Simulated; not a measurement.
# Sm2As2, LDA +U with spin-orbit coupling: a self-consistent calculation at fixed positions

Program: an electronic-structure code (development build), plane waves with its own PAW datasets. The cell matches entry 9008714 of the Crystallography Open Database, at 1.041 times its volume per atom.

## Input

Lengths are in Å, energies in eV and positions fractional. Keys for the starting density, mixing and convergence are left out.

```yaml
crystal:
  lattice:
    - [3.000429, 6.000858, 3.000429]
    - [3.000429, 0.0, 3.000429]
    - [-3.000429, 0.0, 3.000429]
  atoms:
    - { symbol: Sm, position: [0.0, 0.0, 0.0], spin: 5, spin_axis: [0.40825, 0.8165, 0.40825] }
    - { symbol: Sm, position: [0.5, 0.0, 0.5], spin: 5, spin_axis: [0.40825, 0.8165, 0.40825] }
    - { symbol: As, position: [0.0, 0.5, 0.5] }
    - { symbol: As, position: [0.5, 0.5, 0.0] }
kpoints:
  mp_grid: { grid: [3, 5, 4], shift: [0.0, 0.0, 0.5] }
magnetization:
  noncollinear: true
  spin_orbit: true
scf:
  occupations: { method: gaussian, width: 0.0142 }
hamiltonian:
  pseudopotentials: { kind: paw_fr }
  xc: lda
  hubbard:
    projectors: all-electron-ortho-atomic
    sites: [{ species: Sm, l: f, u_eff: 5.7 }]
basis:
  ecutwfc: 420
```

## Result

- Free energy: -25663.9061 eV per cell, -6415.9765 eV per atom (its zero depends on the PAW datasets)
- Energy extrapolated to zero smearing: -25663.9054 eV per cell
- Valence electrons: 62
- k-points at the start of the run: 60 (the crystal's symmetry wasn't imposed)
- Spin: spinor wavefunctions
- Total spin moment of the cell: about (4.5, 0.4, 4.5) μB

Electrons near each atom are the smooth valence density's integral over a sphere (radii in Å: Sm 1.40, As 1.40). The spheres may overlap, only waves up to 11 Å⁻¹ are summed, and the values aren't ionic charges. The spin moments are the program's own, under a smooth weight round each atom that overlaps its neighbours', so an atom can show some of a neighbour's spin and they needn't add up to the total.

| Atom | Electrons | Spin moment (x, y, z), μB |
|---|---|---|
| Sm 1 | 13.57 | -0.47, 0.18, 4.81 |
| Sm 2 | 13.57 | 4.81, 0.19, -0.49 |
| As 3 | 14.18 | -0.02, 0.00, -0.04 |
| As 4 | 14.18 | -0.04, 0.00, -0.02 |

Eigenvalues of the Hubbard occupation matrices (spin and orbital together):

- Sm 1 4f: 0.00 0.00 0.00 0.00 0.01 0.01 0.01 0.02 0.15 1.00 1.00 1.00 1.00 1.00
- Sm 2 4f: 0.00 0.00 0.00 0.00 0.01 0.01 0.01 0.02 0.15 1.00 1.00 1.00 1.00 1.00

Long-wave Fourier components of the smooth valence density, as its integral over the cell times exp(-iG·r), in electrons:

| h k l | d, Å | Re | Im |
|---|---|---|---|
| 1 0 -1 | 3.465 | -2.63 | 0.00 |
| 2 1 0 | 3.465 | -2.64 | 0.00 |
| 0 1 0 | 3.465 | -2.64 | 0.00 |
| 1 0 1 | 3.465 | -2.63 | 0.00 |
| 1 1 1 | 3.000 | 37.4 | 0.00 |
| 1 1 -1 | 3.000 | 37.4 | 0.00 |
| 2 0 0 | 3.000 | 37.4 | 0.00 |
| 0 0 2 | 2.122 | 26.3 | 0.00 |
| 1 -1 -1 | 2.122 | 26.3 | 0.00 |
| 2 2 0 | 2.122 | 26.3 | 0.00 |
| 3 1 1 | 2.122 | 26.3 | 0.00 |
| 3 1 -1 | 2.122 | 26.3 | 0.00 |
| 1 -1 1 | 2.122 | 26.3 | 0.00 |
| 1 1 2 | 1.898 | -0.02 | 0.00 |

This state isn't known to be the ground state. An open f shell has many self-consistent states, and a run often ends in a higher one.
